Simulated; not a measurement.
# B2NdPd2, PBE +U: a self-consistent calculation at fixed positions

Program: an electronic-structure code (development build), plane waves with its own PAW datasets. The cell is a known structure type with other elements put in, then strained and with its atoms displaced. It was generated, and needn't be a real material.

## Input

Lengths are in Å, energies in eV and positions fractional. Keys for the starting density, mixing and convergence are left out.

```yaml
crystal:
  lattice:
    - [0.006589, 3.86067, 0.00867]
    - [3.845256, 0.006589, 0.001775]
    - [1.923775, 1.923137, -4.633506]
  atoms:
    - { symbol: B, position: [0.353585, 0.393598, 0.2458] }
    - { symbol: B, position: [0.598528, 0.616824, 0.768403] }
    - { symbol: Nd, position: [0.98775, 0.037067, 0.998851] }
    - { symbol: Pd, position: [0.774219, 0.268704, 0.481108] }
    - { symbol: Pd, position: [0.256506, 0.747849, 0.491331] }
kpoints:
  mp_grid: { grid: [5, 5, 4], shift: [0.5, 0.5, 0.5] }
magnetization:
  spin_polarized: true
scf:
  occupations: { method: fermi_dirac, width: 0.0465 }
hamiltonian:
  pseudopotentials: { kind: paw }
  xc: pbe
  hubbard: { projectors: atomic, sites: [{ species: Nd, l: f, u_eff: 4.6 }] }
basis:
  ecutwfc: 420
```

## Result

- Free energy: -21588.7160 eV per cell, -4317.7432 eV per atom (its zero depends on the PAW datasets)
- Energy extrapolated to zero smearing: -21588.7020 eV per cell
- Valence electrons: 56
- k-points at the start of the run: 50
- Spin: collinear
- Total spin moment of the cell: about 3.2 μB

Electrons near each atom are the smooth valence density's integral over a sphere (radii in Å: B 1.15, Nd 1.40, Pd 1.40). The spheres may overlap, only waves up to 11 Å⁻¹ are summed, and the values aren't ionic charges. The spin moments are the program's own, from other spheres that don't overlap.

| Atom | Electrons | Spin moment, μB |
|---|---|---|
| B 1 | 2.81 | 0.00 |
| B 2 | 2.63 | 0.01 |
| Nd 3 | 11.60 | 3.00 |
| Pd 4 | 17.70 | 0.03 |
| Pd 5 | 17.69 | 0.03 |

Eigenvalues of the Hubbard occupation matrices (spin up; spin down):

- Nd 3 4f: 0.01 0.02 0.02 0.02 1.00 1.00 1.00; 0.01 0.01 0.01 0.01 0.01 0.01 0.01

Long-wave Fourier components of the smooth valence density, as its integral over the cell times exp(-iG·r), in electrons:

| h k l | d, Å | Re | Im |
|---|---|---|---|
| 0 0 1 | 4.639 | -19.3 | -2.51 |
| 1 0 0 | 3.570 | 6.92 | 0.10 |
| 1 0 1 | 3.559 | 4.71 | 0.40 |
| 0 1 0 | 3.553 | 3.33 | -1.66 |
| 0 1 1 | 3.551 | 6.18 | -1.57 |
| 1 1 1 | 2.729 | -13.4 | 0.67 |
| 1 -1 0 | 2.720 | -13.7 | 3.11 |
| 1 0 -1 | 2.419 | 4.09 | 0.85 |
| 0 1 -1 | 2.411 | 7.32 | -1.35 |
| 0 1 2 | 2.409 | 5.63 | -1.15 |
| 1 0 2 | 2.408 | 5.48 | 0.47 |
| 1 1 0 | 2.356 | 22.6 | -3.35 |
| 1 -1 -1 | 2.349 | 22.3 | -1.09 |
| 1 1 2 | 2.348 | 22.7 | -0.18 |

This state isn't known to be the ground state. An open f shell has many self-consistent states, and a run often ends in a higher one.
